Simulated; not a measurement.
# BaCaOs4O8, a composed functional: a self-consistent calculation at fixed positions

Program: an electronic-structure code (development build), plane waves with its own PAW datasets. The cell is a known structure type with other elements put in, then strained and with its atoms displaced. It was generated, and needn't be a real material.

## Input

Lengths are in Å, energies in eV and positions fractional. Keys for the starting density, mixing and convergence are left out.

```yaml
crystal:
  lattice:
    - [5.331449, 0.006289, 0.021277]
    - [-2.660278, 4.715753, -0.036139]
    - [0.030312, -0.041949, 7.713882]
  atoms:
    - { symbol: Ba, position: [0.021381, 0.026401, 0.005281] }
    - { symbol: Ca, position: [0.015168, 0.013451, 0.489565] }
    - { symbol: Os, position: [0.333369, 0.65911, 0.232884] }
    - { symbol: Os, position: [0.347263, 0.661968, 0.764282] }
    - { symbol: Os, position: [0.677232, 0.338334, 0.749406] }
    - { symbol: Os, position: [0.686883, 0.339137, 0.240707] }
    - { symbol: O, position: [0.332387, 0.652512, 0.014297] }
    - { symbol: O, position: [0.657253, 0.348306, 0.997625] }
    - { symbol: O, position: [0.321706, 0.982626, 0.301901] }
    - { symbol: O, position: [0.016711, 0.339106, 0.301458] }
    - { symbol: O, position: [0.663608, 0.663618, 0.328206] }
    - { symbol: O, position: [0.995064, 0.693736, 0.694122] }
    - { symbol: O, position: [0.659203, 0.985425, 0.694728] }
    - { symbol: O, position: [0.353412, 0.338574, 0.68875] }
kpoints:
  mp_grid: { grid: [4, 4, 3], shift: [0.5, 0.5, 0.0] }
magnetization:
  spin_polarized: false
scf:
  occupations: { method: fermi_dirac }
  lower_state_search: "off"
hamiltonian:
  pseudopotentials: { kind: paw }
  xc: { exchange: { rpbe: 0.82, slater: 0.18 }, correlation: pbesol }
basis:
  ecutwfc: 420
```

## Result

- Free energy: -57645.7190 eV per cell, -4117.5514 eV per atom (its zero depends on the PAW datasets)
- Energy extrapolated to zero smearing: -57645.6061 eV per cell
- Valence electrons: 132
- k-points at the start of the run: 24
- Spin: not polarised

Electrons near each atom are the smooth valence density's integral over a sphere (radii in Å: Ba 1.40, Ca 1.40, Os 1.40, O 0.95). The spheres may overlap, only waves up to 11 Å⁻¹ are summed, and the values aren't ionic charges.

| Atom | Electrons |
|---|---|
| Ba 1 | 7.38 |
| Ca 2 | 8.67 |
| Os 3 | 16.42 |
| Os 4 | 15.68 |
| Os 5 | 15.80 |
| Os 6 | 15.63 |
| O 7 | 5.96 |
| O 8 | 5.76 |
| O 9 | 5.80 |
| O 10 | 5.95 |
| O 11 | 5.79 |
| O 12 | 5.74 |
| O 13 | 5.86 |
| O 14 | 5.91 |

Long-wave Fourier components of the smooth valence density, as its integral over the cell times exp(-iG·r), in electrons:

| h k l | d, Å | Re | Im |
|---|---|---|---|
| 0 0 1 | 7.713 | 1.94 | -1.05 |
| 0 1 0 | 4.719 | -18.5 | -0.13 |
| 1 0 0 | 4.647 | -15.9 | -0.31 |
| 1 -1 0 | 4.637 | -13.4 | 1.03 |
| 0 1 -1 | 4.045 | -8.37 | -0.41 |
| 0 1 1 | 4.006 | -9.21 | 0.46 |
| 1 -1 1 | 3.996 | -7.05 | 3.73 |
| 1 0 1 | 3.983 | -9.90 | -4.82 |
| 1 0 -1 | 3.977 | -5.66 | 0.99 |
| 1 -1 -1 | 3.953 | -9.72 | -0.09 |
| 0 0 2 | 3.857 | -44.2 | -1.63 |
| 0 1 -2 | 3.002 | 22.7 | -2.02 |
| 1 -1 2 | 2.983 | 22.8 | 1.08 |
| 0 1 2 | 2.970 | 20.8 | -0.25 |

This state isn't known to be the ground state.
